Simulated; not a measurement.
# Te6Zr2Se2, PBE: a self-consistent calculation at fixed positions

Program: an electronic-structure code (development build), plane waves with its own PAW datasets. The cell is a known structure type with other elements put in, at an estimated volume. It was generated, and needn't be a real material.

## Input

Lengths are in Å, energies in eV and positions fractional. Keys for the starting density, mixing and convergence are left out.

```yaml
crystal:
  lattice:
    - [6.961367, 0.0, 0.0]
    - [-3.480684, 6.028724, 0.0]
    - [-3.480684, 2.009575, 6.967123]
  atoms:
    - { symbol: Te, position: [0.9112, 0.7188, 0.7446] }
    - { symbol: Te, position: [0.2812, 0.4478, 0.7446] }
    - { symbol: Te, position: [0.5522, 0.0888, 0.7446] }
    - { symbol: Te, position: [0.0888, 0.2812, 0.2554] }
    - { symbol: Te, position: [0.7188, 0.5522, 0.2554] }
    - { symbol: Te, position: [0.4478, 0.9112, 0.2554] }
    - { symbol: Zr, position: [0.3302, 0.6698, 0.9906] }
    - { symbol: Zr, position: [0.6698, 0.3302, 0.0094] }
    - { symbol: Se, position: [0.059, 0.941, 0.177] }
    - { symbol: Se, position: [0.941, 0.059, 0.823] }
kpoints:
  mp_grid: { grid: [3, 3, 3], shift: [0.0, 0.0, 0.0] }
magnetization:
  spin_polarized: false
scf:
  occupations: { method: cold, width: 0.1307 }
  lower_state_search: "off"
hamiltonian:
  pseudopotentials: { kind: paw }
  xc: pbe
basis:
  ecutwfc: 420
```

## Result

- Free energy: -61187.1597 eV per cell, -6118.7160 eV per atom (its zero depends on the PAW datasets)
- Energy extrapolated to zero smearing: -61187.1689 eV per cell
- Valence electrons: 152
- k-points at the start of the run: 6
- Spin: not polarised

Electrons near each atom are the smooth valence density's integral over a sphere (radii in Å: Te 1.40, Zr 1.40, Se 1.40). The spheres may overlap, only waves up to 11 Å⁻¹ are summed, and the values aren't ionic charges.

| Atom | Electrons |
|---|---|
| Te 1 | 14.19 |
| Te 2 | 14.19 |
| Te 3 | 14.19 |
| Te 4 | 14.19 |
| Te 5 | 14.19 |
| Te 6 | 14.19 |
| Zr 7 | 10.09 |
| Zr 8 | 10.09 |
| Se 9 | 15.09 |
| Se 10 | 15.09 |

Long-wave Fourier components of the smooth valence density, as its integral over the cell times exp(-iG·r), in electrons:

| h k l | d, Å | Re | Im |
|---|---|---|---|
| 0 0 1 | 6.967 | 30.5 | 0.00 |
| 0 1 0 | 5.793 | 9.03 | 0.00 |
| 1 0 0 | 5.793 | 9.03 | 0.00 |
| 1 -1 -1 | 5.793 | 9.03 | 0.00 |
| 0 1 1 | 5.222 | 7.34 | 0.00 |
| 1 0 -1 | 5.222 | 7.34 | 0.00 |
| 1 -1 0 | 5.222 | 7.34 | 0.00 |
| 0 1 -1 | 3.949 | -1.16 | 0.00 |
| 1 0 1 | 3.949 | -1.16 | 0.00 |
| 1 -1 -2 | 3.949 | -1.16 | 0.00 |
| 0 0 2 | 3.484 | -63.6 | 0.00 |
| 1 1 0 | 3.481 | 6.67 | 0.00 |
| 1 -2 -1 | 3.481 | 6.67 | 0.00 |
| 2 -1 -1 | 3.481 | 6.67 | 0.00 |

This state isn't known to be the ground state.
